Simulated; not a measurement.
# Cu4Bi4S8, a composed functional: a self-consistent calculation at fixed positions

Program: an electronic-structure code (development build), plane waves with its own PAW datasets. The cell is strained, with displaced atoms. It was generated, and needn't be a real material.

## Input

Lengths are in Å, energies in eV and positions fractional. Keys for the starting density, mixing and convergence are left out.

```yaml
crystal:
  lattice:
    - [6.320466, -0.024084, 0.053609]
    - [-0.015369, 4.024842, -0.0078]
    - [0.126784, -0.028906, 15.030406]
  atoms:
    - { symbol: Cu, position: [0.741506, 0.759133, 0.174198] }
    - { symbol: Cu, position: [0.744069, 0.24989, 0.67455] }
    - { symbol: Cu, position: [0.238133, 0.746099, 0.326912] }
    - { symbol: Cu, position: [0.263506, 0.25697, 0.829643] }
    - { symbol: Bi, position: [0.234455, 0.241099, 0.063545] }
    - { symbol: Bi, position: [0.258706, 0.761372, 0.561305] }
    - { symbol: Bi, position: [0.723896, 0.266511, 0.438057] }
    - { symbol: Bi, position: [0.763699, 0.754316, 0.936927] }
    - { symbol: S, position: [0.642846, 0.244591, 0.101751] }
    - { symbol: S, position: [0.847445, 0.758249, 0.605845] }
    - { symbol: S, position: [0.148239, 0.246653, 0.396178] }
    - { symbol: S, position: [0.355201, 0.733133, 0.897103] }
    - { symbol: S, position: [0.136468, 0.753644, 0.183447] }
    - { symbol: S, position: [0.371171, 0.252605, 0.68347] }
    - { symbol: S, position: [0.624279, 0.738251, 0.316889] }
    - { symbol: S, position: [0.868156, 0.240809, 0.817995] }
kpoints:
  mp_grid: { grid: [3, 5, 2], shift: [0.5, 0.0, 0.0] }
magnetization:
  spin_polarized: false
scf:
  occupations: { method: fermi_dirac }
  lower_state_search: "off"
hamiltonian:
  pseudopotentials: { kind: paw }
  xc: { exchange: r2scan, correlation: pbe }
basis:
  ecutwfc: 500
```

## Result

- Free energy: -83411.2710 eV per cell, -5213.2044 eV per atom (its zero depends on the PAW datasets)
- Energy extrapolated to zero smearing: -83411.2582 eV per cell
- Valence electrons: 184
- k-points at the start of the run: 16
- Spin: not polarised

Electrons near each atom are the smooth valence density's integral over a sphere (radii in Å: Cu 1.40, Bi 1.40, S 1.32). The spheres may overlap, only waves up to 11 Å⁻¹ are summed, and the values aren't ionic charges.

| Atom | Electrons |
|---|---|
| Cu 1 | 18.51 |
| Cu 2 | 18.58 |
| Cu 3 | 18.59 |
| Cu 4 | 18.55 |
| Bi 5 | 12.58 |
| Bi 6 | 12.55 |
| Bi 7 | 12.54 |
| Bi 8 | 12.58 |
| S 9 | 5.32 |
| S 10 | 5.32 |
| S 11 | 5.31 |
| S 12 | 5.34 |
| S 13 | 5.32 |
| S 14 | 5.31 |
| S 15 | 5.32 |
| S 16 | 5.31 |

Long-wave Fourier components of the smooth valence density, as the integral over the cell of the density times exp(-iG·r), in electrons:

| h k l | d, Å | Re | Im |
|---|---|---|---|
| 0 0 1 | 15.029 | 0.35 | -0.14 |
| 0 0 2 | 7.514 | -12.4 | 0.76 |
| 1 0 0 | 6.320 | -2.90 | -0.22 |
| 1 0 1 | 5.861 | -1.89 | -1.68 |
| 1 0 -1 | 5.791 | 0.05 | 1.56 |
| 0 0 3 | 5.010 | -0.39 | 0.67 |
| 1 0 2 | 4.877 | 28.9 | -0.66 |
| 1 0 -2 | 4.797 | -27.6 | -1.21 |
| 0 1 0 | 4.025 | 0.31 | 0.00 |
| 1 0 3 | 3.958 | -1.49 | 1.55 |
| 1 0 -3 | 3.894 | -2.55 | -0.58 |
| 0 1 -1 | 3.891 | -45.3 | -0.05 |
| 0 1 1 | 3.884 | 47.5 | -1.00 |
| 0 0 4 | 3.757 | -36.3 | 0.87 |

This state isn't known to be the ground state.
